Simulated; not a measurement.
# CsF5CO, PBE: a self-consistent calculation at fixed positions

Program: an electronic-structure code (development build), plane waves with its own PAW datasets. The system is an isolated atom, molecule or cluster in a periodic box.

## Input

Lengths are in Å, energies in eV and positions fractional. Keys for the starting density, mixing and convergence are left out.

```yaml
crystal:
  lattice:
    - [17.646135, 0.0, 0.0]
    - [0.0, 17.646135, 0.0]
    - [0.0, 0.0, 17.646135]
  atoms:
    - { symbol: Cs, position: [0.5, 0.5, 0.5] }
    - { symbol: F, position: [0.669466807, 0.5, 0.5] }
    - { symbol: F, position: [0.5, 0.669466807, 0.5] }
    - { symbol: F, position: [0.330533193, 0.5, 0.5] }
    - { symbol: F, position: [0.5, 0.330533193, 0.5] }
    - { symbol: F, position: [0.5, 0.5, 0.669466807] }
    - { symbol: C, position: [0.5, 0.5, 0.320634498] }
    - { symbol: O, position: [0.5, 0.5, 0.25546442] }
kpoints:
  mp_grid: { grid: [1, 1, 1], shift: [0.0, 0.0, 0.0] }
magnetization:
  spin_polarized: false
scf:
  occupations: { method: fermi_dirac }
  lower_state_search: "off"
hamiltonian:
  pseudopotentials: { kind: paw }
  xc: pbe
basis:
  ecutwfc: 420
```

## Result

- Free energy: -10515.8831 eV per cell, -1314.4854 eV per atom (its zero depends on the PAW datasets)
- Energy extrapolated to zero smearing: -10515.3298 eV per cell
- Valence electrons: 54
- k-points at the start of the run: 1
- Spin: not polarised

Electrons near each atom are the smooth valence density's integral over a sphere (radii in Å: Cs 1.40, F 0.96, C 1.06, O 0.95). The spheres may overlap, only waves up to 11 Å⁻¹ are summed, and the values aren't ionic charges.

| Atom | Electrons |
|---|---|
| Cs 1 | 6.64 |
| F 2 | 6.35 |
| F 3 | 6.35 |
| F 4 | 6.35 |
| F 5 | 6.35 |
| F 6 | 6.34 |
| C 7 | 4.63 |
| O 8 | 5.93 |

Long-wave Fourier components of the smooth valence density, as its integral over the cell times exp(-iG·r), in electrons:

| h k l | d, Å | Re | Im |
|---|---|---|---|
| 0 0 1 | 17.646 | -41.7 | -3.20 |
| 0 1 0 | 17.646 | -46.0 | 0.00 |
| 1 0 0 | 17.646 | -46.0 | 0.00 |
| 0 1 1 | 12.478 | 33.9 | 3.13 |
| 0 1 -1 | 12.478 | 33.9 | -3.13 |
| 1 0 1 | 12.478 | 33.9 | 3.13 |
| 1 0 -1 | 12.478 | 33.9 | -3.13 |
| 1 1 0 | 12.478 | 38.1 | 0.00 |
| 1 -1 0 | 12.478 | 38.1 | 0.00 |
| 1 1 1 | 10.188 | -26.3 | -3.07 |
| 1 1 -1 | 10.188 | -26.3 | 3.07 |
| 1 -1 1 | 10.188 | -26.3 | -3.07 |
| 1 -1 -1 | 10.188 | -26.3 | 3.07 |
| 0 0 2 | 8.823 | 23.3 | -2.61 |

This state isn't known to be the ground state.
